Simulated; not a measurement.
# Ba2FeReO6, PBEsol with spin-orbit coupling: a self-consistent calculation at fixed positions

Program: an electronic-structure code (development build), plane waves with its own PAW datasets. The cell is a known structure type with other elements put in, then strained and with its atoms displaced. It was generated, and needn't be a real material.

## Input

Lengths are in Å, energies in eV and positions fractional. Keys for the starting density, mixing and convergence are left out.

```yaml
crystal:
  lattice:
    - [-0.003512, 4.055752, 4.146602]
    - [4.08032, 0.006029, 4.137061]
    - [4.009097, 3.974988, 0.077252]
  atoms:
    - { symbol: Ba, position: [0.246823, 0.256074, 0.23903] }
    - { symbol: Ba, position: [0.747242, 0.766312, 0.730957] }
    - { symbol: Fe, position: [0.491721, 0.497677, 0.47087] }
    - { symbol: Re, position: [0.009873, 0.001595, 0.995632] }
    - { symbol: O, position: [0.7669, 0.22269, 0.254407] }
    - { symbol: O, position: [0.222949, 0.753896, 0.241517] }
    - { symbol: O, position: [0.258766, 0.778416, 0.725004] }
    - { symbol: O, position: [0.774569, 0.237902, 0.758581] }
    - { symbol: O, position: [0.245197, 0.223395, 0.779639] }
    - { symbol: O, position: [0.778042, 0.77705, 0.233351] }
kpoints:
  mp_grid: { grid: [4, 4, 4], shift: [0.0, 0.0, 0.5] }
magnetization:
  noncollinear: true
  spin_orbit: true
scf:
  occupations: { method: fermi_dirac }
hamiltonian:
  pseudopotentials: { kind: paw_fr }
  xc: pbesol
basis:
  ecutwfc: 420
```

## Result

- Free energy: -30317.1496 eV per cell, -3031.7150 eV per atom (its zero depends on the PAW datasets)
- Energy extrapolated to zero smearing: -30317.0410 eV per cell
- Valence electrons: 87
- k-points at the start of the run: 32
- Spin: spinor wavefunctions, with every site's spin moment under 0.01 μB

Electrons near each atom are the smooth valence density's integral over a sphere (radii in Å: Ba 1.40, Fe 1.40, Re 1.40, O 0.95). The spheres may overlap, only waves up to 11 Å⁻¹ are summed, and the values aren't ionic charges.

| Atom | Electrons |
|---|---|
| Ba 1 | 7.40 |
| Ba 2 | 7.41 |
| Fe 3 | 15.59 |
| Re 4 | 14.94 |
| O 5 | 5.70 |
| O 6 | 5.76 |
| O 7 | 5.64 |
| O 8 | 5.68 |
| O 9 | 5.72 |
| O 10 | 5.71 |

Long-wave Fourier components of the smooth valence density, as its integral over the cell times exp(-iG·r), in electrons:

| h k l | d, Å | Re | Im |
|---|---|---|---|
| 1 0 0 | 4.717 | 0.69 | -1.47 |
| 1 1 1 | 4.710 | 1.62 | -3.92 |
| 0 1 0 | 4.702 | 2.18 | -0.32 |
| 0 0 1 | 4.592 | -1.46 | -2.29 |
| 1 1 0 | 4.102 | 23.1 | 0.91 |
| 0 1 1 | 4.045 | 22.7 | 1.68 |
| 1 0 1 | 4.011 | 22.7 | 0.08 |
| 1 2 1 | 2.905 | 16.7 | 4.03 |
| 2 1 1 | 2.899 | 16.8 | 3.30 |
| 1 -1 0 | 2.876 | 16.7 | 0.78 |
| 1 0 -1 | 2.856 | 16.3 | -1.00 |
| 0 1 -1 | 2.837 | 16.0 | -4.26 |
| 1 1 2 | 2.822 | 15.0 | 3.32 |
| 2 2 1 | 2.487 | -2.32 | -3.39 |

A later search on this cell and these settings reached a state 138 meV per atom lower, so the state above isn't the ground state.
